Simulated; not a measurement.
# S4Os4Cl4, LDA +U: a self-consistent calculation at fixed positions

Program: an electronic-structure code (development build), plane waves with its own PAW datasets. The cell is a known structure type with other elements put in, then strained and with its atoms displaced. It was generated, and needn't be a real material.

## Input

Lengths are in Å, energies in eV and positions fractional. Keys for the starting density, mixing and convergence are left out.

```yaml
crystal:
  lattice:
    - [7.151405, 0.032843, -0.020292]
    - [0.01693, 3.826089, -0.027644]
    - [-0.026159, -0.069131, 9.26906]
  atoms:
    - { symbol: S, position: [0.838352, 0.279892, 0.975826], spin: 0.0 }
    - { symbol: S, position: [0.669697, 0.82124, 0.444253], spin: 0.0 }
    - { symbol: S, position: [0.274127, 0.245314, 0.564299], spin: 0.0 }
    - { symbol: S, position: [0.186081, 0.723559, 0.0392], spin: 0.0 }
    - { symbol: Os, position: [0.155533, 0.227473, 0.874559], spin: 2.0 }
    - { symbol: Os, position: [0.392644, 0.727443, 0.369176], spin: 2.0 }
    - { symbol: Os, position: [0.624569, 0.158533, 0.623343], spin: 2.0 }
    - { symbol: Os, position: [0.820555, 0.754508, 0.148168], spin: 2.0 }
    - { symbol: Cl, position: [0.534188, 0.252637, 0.168316], spin: 0.0 }
    - { symbol: Cl, position: [0.967371, 0.800151, 0.68955], spin: 0.0 }
    - { symbol: Cl, position: [0.020107, 0.253142, 0.316814], spin: 0.0 }
    - { symbol: Cl, position: [0.494781, 0.729503, 0.821412], spin: 0.0 }
kpoints:
  mp_grid: { grid: [3, 5, 2], shift: [0.0, 0.5, 0.0] }
magnetization:
  spin_polarized: true
scf:
  occupations: { method: fermi_dirac }
hamiltonian:
  pseudopotentials: { kind: paw }
  xc: lda
  hubbard:
    projectors: all-electron-ortho-atomic
    sites: [{ species: Os, l: d, u_eff: 1.18 }]
basis:
  ecutwfc: 420
```

## Result

- Free energy: -52113.7268 eV per cell, -4342.8106 eV per atom (its zero depends on the PAW datasets)
- Energy extrapolated to zero smearing: -52113.5700 eV per cell
- Valence electrons: 116
- k-points at the start of the run: 16
- Spin: collinear
- Total spin moment of the cell: about 1.6 μB

Electrons near each atom are the smooth valence density's integral over a sphere (radii in Å: S 1.32, Os 1.40, Cl 1.28). The spheres may overlap, only waves up to 11 Å⁻¹ are summed, and the values aren't ionic charges. The spin moments are the program's own, from other spheres that don't overlap.

| Atom | Electrons | Spin moment, μB |
|---|---|---|
| S 1 | 5.21 | -0.01 |
| S 2 | 5.78 | 0.01 |
| S 3 | 5.00 | 0.03 |
| S 4 | 5.12 | -0.04 |
| Os 5 | 14.50 | -0.09 |
| Os 6 | 14.59 | -0.16 |
| Os 7 | 14.64 | 0.27 |
| Os 8 | 14.38 | 1.01 |
| Cl 9 | 6.09 | 0.08 |
| Cl 10 | 6.07 | 0.00 |
| Cl 11 | 6.06 | 0.07 |
| Cl 12 | 6.06 | 0.00 |

Long-wave Fourier components of the smooth valence density, as its integral over the cell times exp(-iG·r), in electrons:

| h k l | d, Å | Re | Im |
|---|---|---|---|
| 0 0 1 | 9.268 | 0.09 | -1.79 |
| 1 0 0 | 7.151 | -5.67 | 2.83 |
| 1 0 -1 | 5.677 | 14.2 | -2.96 |
| 1 0 1 | 5.647 | 25.8 | 0.75 |
| 0 0 2 | 4.634 | -3.43 | -0.61 |
| 1 0 -2 | 3.899 | -29.4 | -3.53 |
| 1 0 2 | 3.879 | 27.7 | -2.38 |
| 0 1 0 | 3.826 | 7.43 | 1.23 |
| 2 0 0 | 3.576 | -0.32 | -3.88 |
| 0 1 -1 | 3.555 | -22.9 | -8.09 |
| 0 1 1 | 3.518 | 12.6 | 4.63 |
| 1 1 0 | 3.386 | -7.00 | 0.39 |
| 1 -1 0 | 3.361 | 4.31 | 9.80 |
| 2 0 -1 | 3.342 | -27.4 | -1.05 |

This state isn't known to be the ground state.
